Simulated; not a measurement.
# O7Re2P2, r2SCAN with spin-orbit coupling: a self-consistent calculation at fixed positions

Program: an electronic-structure code (development build), plane waves with its own PAW datasets. The cell is a known structure type with other elements put in, at an estimated volume. It was generated, and needn't be a real material.

## Input

Lengths are in Å, energies in eV and positions fractional. Keys for the starting density, mixing and convergence are left out.

```yaml
crystal:
  lattice:
    - [3.198503, 4.080678, 0.0]
    - [3.198503, -4.080678, 0.0]
    - [1.081459, 0.0, -4.311828]
  atoms:
    - { symbol: O, position: [0.0, 0.0, 0.0] }
    - { symbol: O, position: [0.388, 0.078, 0.29] }
    - { symbol: O, position: [0.922, 0.612, 0.71] }
    - { symbol: O, position: [0.612, 0.922, 0.71] }
    - { symbol: O, position: [0.078, 0.388, 0.29] }
    - { symbol: Re, position: [0.306, 0.694, 0.5] }
    - { symbol: Re, position: [0.694, 0.306, 0.5] }
    - { symbol: P, position: [0.217, 0.217, 0.105] }
    - { symbol: P, position: [0.783, 0.783, 0.895] }
    - { symbol: O, position: [0.405, 0.405, 0.778] }
    - { symbol: O, position: [0.595, 0.595, 0.222] }
kpoints:
  mp_grid: { grid: [4, 4, 4], shift: [0.0, 0.0, 0.5] }
magnetization:
  noncollinear: true
  spin_orbit: true
scf:
  occupations: { method: cold, width: 0.2295 }
hamiltonian:
  pseudopotentials: { kind: paw_fr }
  xc: r2scan
basis:
  ecutwfc: 500
```

## Result

- Free energy: -27201.8338 eV per cell, -2472.8940 eV per atom (its zero depends on the PAW datasets)
- Energy extrapolated to zero smearing: -27201.8281 eV per cell
- Valence electrons: 82
- k-points at the start of the run: 20
- Spin: spinor wavefunctions, with every site's spin moment under 0.01 μB

Electrons near each atom are the smooth valence density's integral over a sphere (radii in Å: O 0.95, Re 1.40, P 1.39). The spheres may overlap, only waves up to 11 Å⁻¹ are summed, and the values aren't ionic charges.

| Atom | Electrons |
|---|---|
| O 1 | 6.10 |
| O 2 | 6.04 |
| O 3 | 6.04 |
| O 4 | 6.04 |
| O 5 | 6.04 |
| Re 6 | 14.25 |
| Re 7 | 14.25 |
| P 8 | 9.19 |
| P 9 | 9.19 |
| O 10 | 5.98 |
| O 11 | 5.98 |

Long-wave Fourier components of the smooth valence density, as its integral over the cell times exp(-iG·r), in electrons:

| h k l | d, Å | Re | Im |
|---|---|---|---|
| 0 1 0 | 4.939 | -9.11 | 0.00 |
| 1 0 0 | 4.939 | -9.11 | 0.00 |
| 0 0 1 | 4.312 | -15.7 | 0.00 |
| 1 -1 0 | 4.081 | -3.51 | 0.00 |
| 0 1 1 | 3.613 | 2.80 | 0.00 |
| 1 0 1 | 3.613 | 2.80 | 0.00 |
| 1 1 0 | 3.102 | 4.50 | 0.00 |
| 0 1 -1 | 2.975 | 15.4 | 0.00 |
| 1 0 -1 | 2.975 | 15.4 | 0.00 |
| 1 -1 1 | 2.964 | 22.2 | 0.00 |
| 1 -1 -1 | 2.964 | 22.2 | 0.00 |
| 1 1 1 | 2.871 | -20.8 | 0.00 |
| 1 -2 0 | 2.491 | 7.80 | 0.00 |
| 2 -1 0 | 2.491 | 7.80 | 0.00 |

A later search on this cell and these settings reached a state 10 meV per atom lower, so the state above isn't the ground state.
